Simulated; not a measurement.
# O3LaV, PBEsol with spin-orbit coupling: a self-consistent calculation at fixed positions

Program: an electronic-structure code (development build), plane waves with its own PAW datasets. The cell matches entry 4124856 of the Crystallography Open Database, at 0.998 times its volume per atom.

## Input

Lengths are in Å, energies in eV and positions fractional. Keys for the starting density, mixing and convergence are left out.

```yaml
crystal:
  lattice:
    - [3.907729, 0.0, 0.0]
    - [0.0, 3.907729, 0.0]
    - [0.0, 0.0, 3.907729]
  atoms:
    - { symbol: O, position: [0.5, 0.5, 0.0] }
    - { symbol: O, position: [0.0, 0.5, 0.5] }
    - { symbol: O, position: [0.5, 0.0, 0.5] }
    - { symbol: La, position: [0.0, 0.0, 0.0] }
    - { symbol: V, position: [0.5, 0.5, 0.5], spin: 2, spin_axis: [0.0, 0.0, 1.0] }
kpoints:
  mp_grid: { grid: [5, 5, 5], shift: [0.0, 0.0, 0.0] }
magnetization:
  noncollinear: true
  spin_orbit: true
scf:
  occupations: { method: fermi_dirac, width: 0.0104 }
hamiltonian:
  pseudopotentials: { kind: paw_fr }
  xc: pbesol
basis:
  ecutwfc: 420
```

## Result

- Free energy: -10741.4484 eV per cell, -2148.2897 eV per atom (its zero depends on the PAW datasets)
- Energy extrapolated to zero smearing: -10741.4478 eV per cell
- Valence electrons: 42
- k-points at the start of the run: 18
- Spin: spinor wavefunctions
- Total spin moment of the cell: about (0.0, 0.0, 1.8) μB

Electrons near each atom are the smooth valence density's integral over a sphere (radii in Å: O 0.95, La 1.40, V 1.40). The spheres may overlap, only waves up to 11 Å⁻¹ are summed, and the values aren't ionic charges. The spin moments are the program's own, under a smooth weight round each atom that overlaps its neighbours', so an atom can show some of a neighbour's spin and they needn't add up to the total.

| Atom | Electrons | Spin moment (x, y, z), μB |
|---|---|---|
| O 1 | 5.71 | 0.00, 0.00, 0.18 |
| O 2 | 5.71 | 0.00, 0.00, 0.18 |
| O 3 | 5.71 | 0.00, 0.00, 0.18 |
| La 4 | 8.12 | 0.00, 0.00, 0.07 |
| V 5 | 13.37 | 0.00, 0.00, 1.32 |

Long-wave Fourier components of the smooth valence density, as the integral over the cell of the density times exp(-iG·r), in electrons:

| h k l | d, Å | Re | Im |
|---|---|---|---|
| 0 0 1 | 3.908 | -9.04 | 0.00 |
| 0 1 0 | 3.908 | -9.04 | 0.00 |
| 1 0 0 | 3.908 | -9.04 | 0.00 |
| 0 1 1 | 2.763 | 7.01 | 0.00 |
| 0 1 -1 | 2.763 | 7.01 | 0.00 |
| 1 0 1 | 2.763 | 7.01 | 0.00 |
| 1 0 -1 | 2.763 | 7.01 | 0.00 |
| 1 1 0 | 2.763 | 7.01 | 0.00 |
| 1 -1 0 | 2.763 | 7.01 | 0.00 |
| 1 1 1 | 2.256 | 6.19 | 0.00 |
| 1 1 -1 | 2.256 | 6.19 | 0.00 |
| 1 -1 1 | 2.256 | 6.19 | 0.00 |
| 1 -1 -1 | 2.256 | 6.19 | 0.00 |
| 0 0 2 | 1.954 | 15.5 | 0.00 |

A later search on this cell and these settings reached a state 16 meV per atom lower, so the state above isn't the ground state.
